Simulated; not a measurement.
# TaS2Pb, PBE: a self-consistent calculation at fixed positions

Program: an electronic-structure code (development build), plane waves with its own PAW datasets. The cell is a known structure type with other elements put in, then strained and with its atoms displaced. It was generated, and needn't be a real material.

## Input

Lengths are in Å, energies in eV and positions fractional. Keys for the starting density, mixing and convergence are left out.

```yaml
crystal:
  lattice:
    - [3.226109, 0.01316, 0.023379]
    - [-1.601658, 2.90964, 0.013321]
    - [0.063545, 0.078497, 8.938861]
  atoms:
    - { symbol: Ta, position: [0.359982, 0.640477, 0.501452] }
    - { symbol: S, position: [0.032966, 0.985951, 0.318392] }
    - { symbol: S, position: [0.991247, 0.005318, 0.703253] }
    - { symbol: Pb, position: [0.005467, 0.94711, 0.983398] }
kpoints:
  mp_grid: { grid: [6, 6, 2], shift: [0.0, 0.5, 0.0] }
magnetization:
  spin_polarized: false
scf:
  occupations: { method: fermi_dirac }
  lower_state_search: "off"
hamiltonian:
  pseudopotentials: { kind: paw }
  xc: pbe
basis:
  ecutwfc: 420
```

## Result

- Free energy: -23645.5158 eV per cell, -5911.3790 eV per atom (its zero depends on the PAW datasets)
- Energy extrapolated to zero smearing: -23645.4921 eV per cell
- Valence electrons: 39
- k-points at the start of the run: 36
- Spin: not polarised

Electrons near each atom are the smooth valence density's integral over a sphere (radii in Å: Ta 1.40, S 1.32, Pb 1.40). The spheres may overlap, only waves up to 11 Å⁻¹ are summed, and the values aren't ionic charges.

| Atom | Electrons |
|---|---|
| Ta 1 | 11.15 |
| S 2 | 5.47 |
| S 3 | 5.46 |
| Pb 4 | 12.06 |

Long-wave Fourier components of the smooth valence density, as the integral over the cell of the density times exp(-iG·r), in electrons:

| h k l | d, Å | Re | Im |
|---|---|---|---|
| 0 0 1 | 8.937 | -2.99 | 1.70 |
| 0 0 2 | 4.469 | 13.0 | 2.78 |
| 0 0 3 | 2.979 | 5.23 | 1.46 |
| 0 1 0 | 2.916 | 7.80 | 7.34 |
| 1 0 0 | 2.832 | 7.76 | -5.24 |
| 1 -1 0 | 2.813 | 9.85 | 2.93 |
| 0 1 1 | 2.786 | 8.63 | -1.65 |
| 0 1 -1 | 2.758 | 8.54 | -3.09 |
| 1 0 1 | 2.716 | 8.31 | 5.10 |
| 1 -1 1 | 2.687 | 5.22 | -6.87 |
| 1 0 -1 | 2.684 | 9.12 | 3.45 |
| 1 -1 -1 | 2.680 | 6.27 | -8.43 |
| 0 1 2 | 2.462 | -0.74 | 7.19 |
| 0 1 -2 | 2.423 | 0.32 | 3.98 |

This state isn't known to be the ground state.
